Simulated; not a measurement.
# Fe2S6As2, PBE: a self-consistent calculation at fixed positions

Program: an electronic-structure code (development build), plane waves with its own PAW datasets. The cell is a known structure type with other elements put in, then strained and with its atoms displaced. It was generated, and needn't be a real material.

## Input

Lengths are in Å, energies in eV and positions fractional. Keys for the starting density, mixing and convergence are left out.

```yaml
crystal:
  lattice:
    - [6.264939, -0.047535, -0.1433]
    - [3.173671, -5.338385, -0.058855]
    - [2.249828, 9.0e-05, -6.737208]
  atoms:
    - { symbol: Fe, position: [0.359361, 0.324328, 0.001811] }
    - { symbol: Fe, position: [0.667306, 0.655654, 0.00322] }
    - { symbol: S, position: [0.752594, 0.993263, 0.766697] }
    - { symbol: S, position: [0.259592, 0.004292, 0.225824] }
    - { symbol: As, position: [0.061809, 0.997792, 0.838903] }
    - { symbol: As, position: [0.938245, 0.995683, 0.172639] }
    - { symbol: S, position: [0.439229, 0.654415, 0.739947] }
    - { symbol: S, position: [0.931748, 0.660923, 0.239261] }
    - { symbol: S, position: [0.596083, 0.330485, 0.225552] }
    - { symbol: S, position: [0.106977, 0.332187, 0.751598] }
kpoints:
  mp_grid: { grid: [4, 4, 3], shift: [0.0, 0.5, 0.5] }
magnetization:
  spin_polarized: false
scf:
  occupations: { method: gaussian, width: 0.0151 }
  lower_state_search: "off"
hamiltonian:
  pseudopotentials: { kind: paw }
  xc: pbe
basis:
  ecutwfc: 420
```

## Result

- Free energy: -24083.0315 eV per cell, -2408.3032 eV per atom (its zero depends on the PAW datasets)
- Energy extrapolated to zero smearing: -24083.0315 eV per cell
- Valence electrons: 98
- k-points at the start of the run: 24
- Spin: not polarised

Electrons near each atom are the smooth valence density's integral over a sphere (radii in Å: Fe 1.40, S 1.32, As 1.40). The spheres may overlap, only waves up to 11 Å⁻¹ are summed, and the values aren't ionic charges.

| Atom | Electrons |
|---|---|
| Fe 1 | 15.26 |
| Fe 2 | 15.20 |
| S 3 | 5.30 |
| S 4 | 5.29 |
| As 5 | 14.66 |
| As 6 | 14.97 |
| S 7 | 5.25 |
| S 8 | 5.38 |
| S 9 | 5.47 |
| S 10 | 5.23 |

Long-wave Fourier components of the smooth valence density, as its integral over the cell times exp(-iG·r), in electrons:

| h k l | d, Å | Re | Im |
|---|---|---|---|
| 0 0 1 | 6.684 | 45.1 | -0.83 |
| 0 1 0 | 5.314 | 10.9 | -0.62 |
| 1 1 0 | 5.192 | 10.8 | 1.03 |
| 1 0 0 | 5.121 | 7.06 | 1.25 |
| 1 1 1 | 4.853 | 7.70 | 0.13 |
| 1 0 1 | 4.812 | 4.05 | 0.52 |
| 0 1 -1 | 4.170 | -0.89 | -0.77 |
| 0 1 1 | 4.149 | -0.74 | -1.53 |
| 1 1 -1 | 3.615 | -7.36 | 0.84 |
| 1 0 -1 | 3.584 | -11.1 | 1.90 |
| 0 0 2 | 3.342 | -3.99 | -1.91 |
| 1 1 2 | 3.286 | -13.5 | -0.32 |
| 1 0 2 | 3.279 | -16.8 | 2.60 |
| 2 1 1 | 3.115 | 41.3 | -2.92 |

This state isn't known to be the ground state.
